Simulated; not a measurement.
# SrN8Si5, a composed functional: a self-consistent calculation at fixed positions

Program: an electronic-structure code (development build), plane waves with its own PAW datasets. The cell is a crystal's, with a point defect. It was generated, and needn't be a real material.

## Input

Lengths are in Å, energies in eV and positions fractional. Keys for the starting density, mixing and convergence are left out.

```yaml
crystal:
  lattice:
    - [-0.031115, -0.006885, 4.898289]
    - [3.713541, -4.5077, 2.43033]
    - [3.804239, 4.558242, -2.481238]
  atoms:
    - { symbol: Sr, position: [0.632051, 0.532434, 0.491219] }
    - { symbol: "N", position: [0.109799, 0.20625, 0.804919] }
    - { symbol: "N", position: [0.456706, 0.831363, 0.177499] }
    - { symbol: "N", position: [0.02697, 0.949293, 0.38382] }
    - { symbol: "N", position: [0.611387, 0.026294, 0.643243] }
    - { symbol: "N", position: [0.989531, 0.624197, 0.04843] }
    - { symbol: "N", position: [0.629126, 0.378837, 0.001585] }
    - { symbol: Si, position: [0.548321, 0.086264, 0.850477] }
    - { symbol: Si, position: [0.324754, 0.04578, 0.402877] }
    - { symbol: Si, position: [0.963571, 0.017842, 0.654081] }
    - { symbol: Si, position: [0.274639, 0.619371, 0.946045] }
    - { symbol: Si, position: [0.97761, 0.366081, 0.02776] }
    - { symbol: "N", position: [0.181986, 0.723751, 0.706993] }
    - { symbol: "N", position: [0.238779, 0.31452, 0.309104] }
kpoints:
  mp_grid: { grid: [4, 3, 3], shift: [0.5, 0.0, 0.5] }
magnetization:
  spin_polarized: false
scf:
  occupations: { method: fermi_dirac, width: 0.0479 }
  lower_state_search: "off"
hamiltonian:
  pseudopotentials: { kind: paw }
  xc: { exchange: { rpbe: 0.79, slater: 0.21 }, correlation: pbe }
basis:
  ecutwfc: 420
```

## Result

- Free energy: -9720.5862 eV per cell, -694.3276 eV per atom (its zero depends on the PAW datasets)
- Energy extrapolated to zero smearing: -9720.5507 eV per cell
- Valence electrons: 70
- k-points at the start of the run: 18
- Spin: not polarised

Electrons near each atom are the smooth valence density's integral over a sphere (radii in Å: Sr 1.40, N 1.02, Si 1.40). The spheres may overlap, only waves up to 11 Å⁻¹ are summed, and the values aren't ionic charges.

| Atom | Electrons |
|---|---|
| Sr 1 | 8.03 |
| N 2 | 5.46 |
| N 3 | 4.81 |
| N 4 | 4.93 |
| N 5 | 5.77 |
| N 6 | 5.05 |
| N 7 | 5.23 |
| Si 8 | 5.43 |
| Si 9 | 5.71 |
| Si 10 | 6.44 |
| Si 11 | 5.31 |
| Si 12 | 6.46 |
| N 13 | 5.02 |
| N 14 | 4.93 |

Long-wave Fourier components of the smooth valence density, as its integral over the cell times exp(-iG·r), in electrons:

| h k l | d, Å | Re | Im |
|---|---|---|---|
| 0 0 1 | 5.823 | -1.30 | 2.08 |
| 0 1 0 | 5.747 | -0.58 | -0.23 |
| 0 1 -1 | 4.529 | -9.49 | -5.35 |
| 1 1 -1 | 4.313 | 0.97 | -1.70 |
| 1 0 0 | 4.303 | 0.09 | -4.36 |
| 1 0 -1 | 4.128 | 5.13 | -3.23 |
| 1 1 0 | 4.079 | 2.24 | -3.31 |
| 0 1 1 | 3.758 | -5.25 | 1.78 |
| 1 1 -2 | 3.066 | 2.84 | -3.66 |
| 1 0 1 | 3.039 | 0.92 | 0.95 |
| 1 -1 0 | 3.037 | 0.09 | -3.02 |
| 1 2 -1 | 3.024 | 2.26 | -0.84 |
| 0 0 2 | 2.911 | 1.20 | -0.41 |
| 0 2 0 | 2.874 | 1.92 | 0.13 |

This state isn't known to be the ground state.
